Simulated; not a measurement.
# U6Si2, a composed functional: a self-consistent calculation at fixed positions

Program: an electronic-structure code (development build), plane waves with its own PAW datasets. The cell matches entry 2106537 of the Crystallography Open Database, at 1.000 times its volume per atom.

## Input

Lengths are in Å, energies in eV and positions fractional. Keys for the starting density, mixing and convergence are left out.

```yaml
crystal:
  lattice:
    - [-3.0165, 3.0165, 4.345]
    - [3.0165, -3.0165, 4.345]
    - [3.0165, 3.0165, -4.345]
  atoms:
    - { symbol: U, position: [0.726, 0.226, 0.952] }
    - { symbol: U, position: [0.226, 0.274, 0.5] }
    - { symbol: U, position: [0.274, 0.774, 0.048] }
    - { symbol: U, position: [0.774, 0.726, 0.5] }
    - { symbol: U, position: [0.75, 0.25, 0.5] }
    - { symbol: U, position: [0.25, 0.75, 0.5] }
    - { symbol: Si, position: [0.25, 0.25, 0.0] }
    - { symbol: Si, position: [0.75, 0.75, 0.0] }
kpoints:
  mp_grid: { grid: [4, 4, 4], shift: [0.5, 0.5, 0.5] }
magnetization:
  spin_polarized: false
scf:
  occupations: { method: fermi_dirac }
  lower_state_search: standard
hamiltonian:
  pseudopotentials: { kind: paw }
  xc: { exchange: r2scan, correlation: pbesol }
basis:
  ecutwfc: 500
```

## Result

- Free energy: -85973.8683 eV per cell, -10746.7335 eV per atom (its zero depends on the PAW datasets)
- Energy extrapolated to zero smearing: -85973.6460 eV per cell
- Valence electrons: 92
- k-points at the start of the run: 11
- Spin: not polarised

Electrons near each atom are the smooth valence density's integral over a sphere (radii in Å: U 1.40, Si 1.40). The spheres may overlap, only waves up to 11 Å⁻¹ are summed, and the values aren't ionic charges.

| Atom | Electrons |
|---|---|
| U 1 | 11.36 |
| U 2 | 11.36 |
| U 3 | 11.36 |
| U 4 | 11.36 |
| U 5 | 11.37 |
| U 6 | 11.37 |
| Si 7 | 3.61 |
| Si 8 | 3.61 |

Long-wave Fourier components of the smooth valence density, as the integral over the cell of the density times exp(-iG·r), in electrons:

| h k l | d, Å | Re | Im |
|---|---|---|---|
| 1 1 -1 | 4.345 | 13.0 | 0.00 |
| 0 0 1 | 4.266 | -13.7 | 0.00 |
| 1 -1 0 | 4.266 | -13.7 | 0.00 |
| 0 2 -1 | 3.044 | 8.15 | 0.00 |
| 1 1 0 | 3.044 | 8.15 | 0.00 |
| 1 1 -2 | 3.044 | 8.15 | 0.00 |
| 2 0 -1 | 3.044 | 8.15 | 0.00 |
| 1 -1 1 | 3.017 | -7.55 | 0.00 |
| 1 -1 -1 | 3.017 | -7.55 | 0.00 |
| 2 -1 -1 | 2.577 | -4.71 | 0.00 |
| 0 1 1 | 2.577 | 4.71 | 0.00 |
| 0 1 -2 | 2.577 | -4.71 | 0.00 |
| 1 0 1 | 2.577 | -4.71 | 0.00 |
| 1 0 -2 | 2.577 | 4.71 | 0.00 |

This state isn't known to be the ground state.
